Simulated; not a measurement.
# Ge2Cu4Mg2Se8, r2SCAN +U: a self-consistent calculation at fixed positions

Program: an electronic-structure code (development build), plane waves with its own PAW datasets. The cell is a known structure type with other elements put in, at an estimated volume. It was generated, and needn't be a real material.

## Input

Lengths are in Å, energies in eV and positions fractional. Keys for the starting density, mixing and convergence are left out.

```yaml
crystal:
  lattice:
    - [8.100382, 0.0, 0.0]
    - [0.0, 6.92296, 0.0]
    - [0.0, 0.0, 6.627586]
  atoms:
    - { symbol: Ge, position: [0.0, 0.3233, 0.0018] }
    - { symbol: Ge, position: [0.5, 0.6767, 0.5018] }
    - { symbol: Cu, position: [0.25326, 0.17867, 0.4933] }
    - { symbol: Cu, position: [0.24674, 0.82133, 0.9933] }
    - { symbol: Cu, position: [0.74674, 0.17867, 0.4933] }
    - { symbol: Cu, position: [0.75326, 0.82133, 0.9933] }
    - { symbol: Mg, position: [0.0, 0.6538, 0.505] }
    - { symbol: Mg, position: [0.5, 0.3462, 0.005] }
    - { symbol: Se, position: [0.23096, 0.16073, 0.12308] }
    - { symbol: Se, position: [0.26904, 0.83927, 0.62308] }
    - { symbol: Se, position: [0.76904, 0.16073, 0.12308] }
    - { symbol: Se, position: [0.73096, 0.83927, 0.62308] }
    - { symbol: Se, position: [0.0, 0.30609, 0.65144] }
    - { symbol: Se, position: [0.5, 0.69391, 0.15144] }
    - { symbol: Se, position: [0.0, 0.64227, 0.1092] }
    - { symbol: Se, position: [0.5, 0.35773, 0.6092] }
kpoints:
  mp_grid: { grid: [3, 3, 3], shift: [0.0, 0.5, 0.5] }
magnetization:
  spin_polarized: false
scf:
  occupations: { method: fermi_dirac }
  lower_state_search: "off"
hamiltonian:
  pseudopotentials: { kind: paw }
  xc: r2scan
  hubbard: { projectors: atomic, sites: [{ species: Cu, l: d, u_eff: 5.03 }] }
basis:
  ecutwfc: 500
```

## Result

- Free energy: -82816.5961 eV per cell, -5176.0373 eV per atom (its zero depends on the PAW datasets)
- Energy extrapolated to zero smearing: -82816.5961 eV per cell
- Valence electrons: 252
- k-points at the start of the run: 8
- Spin: not polarised

Electrons near each atom are the smooth valence density's integral over a sphere (radii in Å: Ge 1.40, Cu 1.40, Mg 1.40, Se 1.40). The spheres may overlap, only waves up to 11 Å⁻¹ are summed, and the values aren't ionic charges.

| Atom | Electrons |
|---|---|
| Ge 1 | 13.20 |
| Ge 2 | 13.20 |
| Cu 3 | 18.48 |
| Cu 4 | 18.48 |
| Cu 5 | 18.48 |
| Cu 6 | 18.48 |
| Mg 7 | 8.87 |
| Mg 8 | 8.87 |
| Se 9 | 15.17 |
| Se 10 | 15.17 |
| Se 11 | 15.17 |
| Se 12 | 15.17 |
| Se 13 | 15.20 |
| Se 14 | 15.20 |
| Se 15 | 15.19 |
| Se 16 | 15.19 |

Eigenvalues of the Hubbard occupation matrices (for one spin):

- Cu 3 3d: 0.99 0.99 0.99 0.99 1.00
- Cu 4 3d: 0.99 0.99 0.99 0.99 1.00
- Cu 5 3d: 0.99 0.99 0.99 0.99 1.00
- Cu 6 3d: 0.99 0.99 0.99 0.99 1.00

Long-wave Fourier components of the smooth valence density, as its integral over the cell times exp(-iG·r), in electrons:

| h k l | d, Å | Re | Im |
|---|---|---|---|
| 0 1 0 | 6.923 | 12.2 | 0.00 |
| 1 1 0 | 5.263 | 0.00 | -16.3 |
| 1 -1 0 | 5.263 | 0.00 | 16.3 |
| 1 0 1 | 5.130 | 18.4 | 0.70 |
| 1 0 -1 | 5.130 | 18.4 | -0.70 |
| 0 1 1 | 4.787 | -1.14 | 24.8 |
| 0 1 -1 | 4.787 | 1.14 | 24.8 |
| 1 1 1 | 4.121 | -5.21 | 0.49 |
| 1 1 -1 | 4.121 | -5.21 | -0.49 |
| 1 -1 1 | 4.121 | -5.21 | 0.49 |
| 1 -1 -1 | 4.121 | -5.21 | -0.49 |
| 2 0 0 | 4.050 | -26.1 | 0.00 |
| 2 1 0 | 3.496 | -92.5 | 0.00 |
| 2 -1 0 | 3.496 | -92.5 | 0.00 |

This state isn't known to be the ground state.
